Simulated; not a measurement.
# Sc8Ga2, a composed functional: a self-consistent calculation at fixed positions

Program: an electronic-structure code (development build), plane waves with its own PAW datasets. The cell is a known structure type with other elements put in, then strained and with its atoms displaced. It was generated, and needn't be a real material.

## Input

Lengths are in Å, energies in eV and positions fractional. Keys for the starting density, mixing and convergence are left out.

```yaml
crystal:
  lattice:
    - [4.404255, 0.070033, 0.099816]
    - [0.070033, 4.616942, -0.03743]
    - [0.208876, -0.078326, 9.620852]
  atoms:
    - { symbol: Sc, position: [0.002547, 0.999031, 0.994955] }
    - { symbol: Sc, position: [0.490878, 0.510118, 0.998198] }
    - { symbol: Sc, position: [0.018004, 0.505571, 0.478431] }
    - { symbol: Sc, position: [0.536922, 0.007833, 0.51183] }
    - { symbol: Ga, position: [0.015781, 0.521681, 0.181256] }
    - { symbol: Ga, position: [0.493759, 0.971289, 0.826158] }
    - { symbol: Sc, position: [0.008649, 0.986903, 0.306425] }
    - { symbol: Sc, position: [0.502122, 0.514713, 0.302274] }
    - { symbol: Sc, position: [0.511674, 0.508142, 0.691645] }
    - { symbol: Sc, position: [0.995535, 0.006851, 0.688914] }
kpoints:
  mp_grid: { grid: [4, 4, 2], shift: [0.5, 0.0, 0.5] }
magnetization:
  spin_polarized: false
scf:
  occupations: { method: fermi_dirac }
  lower_state_search: "off"
hamiltonian:
  pseudopotentials: { kind: paw }
  xc: { exchange: pbe, correlation: pbe }
basis:
  ecutwfc: 420
```

## Result

- Free energy: -24650.4169 eV per cell, -2465.0417 eV per atom (its zero depends on the PAW datasets)
- Energy extrapolated to zero smearing: -24650.1917 eV per cell
- Valence electrons: 114
- k-points at the start of the run: 16
- Spin: not polarised

Electrons near each atom are the smooth valence density's integral over a sphere (radii in Å: Sc 1.40, Ga 1.40). The spheres may overlap, only waves up to 11 Å⁻¹ are summed, and the values aren't ionic charges.

| Atom | Electrons |
|---|---|
| Sc 1 | 9.58 |
| Sc 2 | 9.60 |
| Sc 3 | 9.88 |
| Sc 4 | 9.87 |
| Ga 5 | 12.63 |
| Ga 6 | 12.59 |
| Sc 7 | 9.83 |
| Sc 8 | 9.91 |
| Sc 9 | 9.77 |
| Sc 10 | 9.85 |

Long-wave Fourier components of the smooth valence density, as its integral over the cell times exp(-iG·r), in electrons:

| h k l | d, Å | Re | Im |
|---|---|---|---|
| 0 0 1 | 9.613 | -3.43 | -0.69 |
| 0 0 2 | 4.806 | -5.65 | 1.55 |
| 0 1 0 | 4.615 | -0.06 | 5.56 |
| 1 0 0 | 4.399 | 0.14 | -0.62 |
| 0 1 -1 | 4.189 | -0.89 | -19.1 |
| 0 1 1 | 4.132 | 0.99 | 22.3 |
| 1 0 1 | 4.070 | -2.81 | -22.6 |
| 1 0 -1 | 3.934 | 0.97 | 17.7 |
| 0 1 -2 | 3.358 | 2.63 | -15.0 |
| 1 0 2 | 3.320 | 0.36 | -11.0 |
| 0 1 2 | 3.300 | 0.02 | 9.96 |
| 1 1 0 | 3.236 | 8.41 | 1.44 |
| 0 0 3 | 3.204 | 5.35 | 2.20 |
| 1 0 -2 | 3.175 | -1.04 | 12.4 |

This state isn't known to be the ground state.
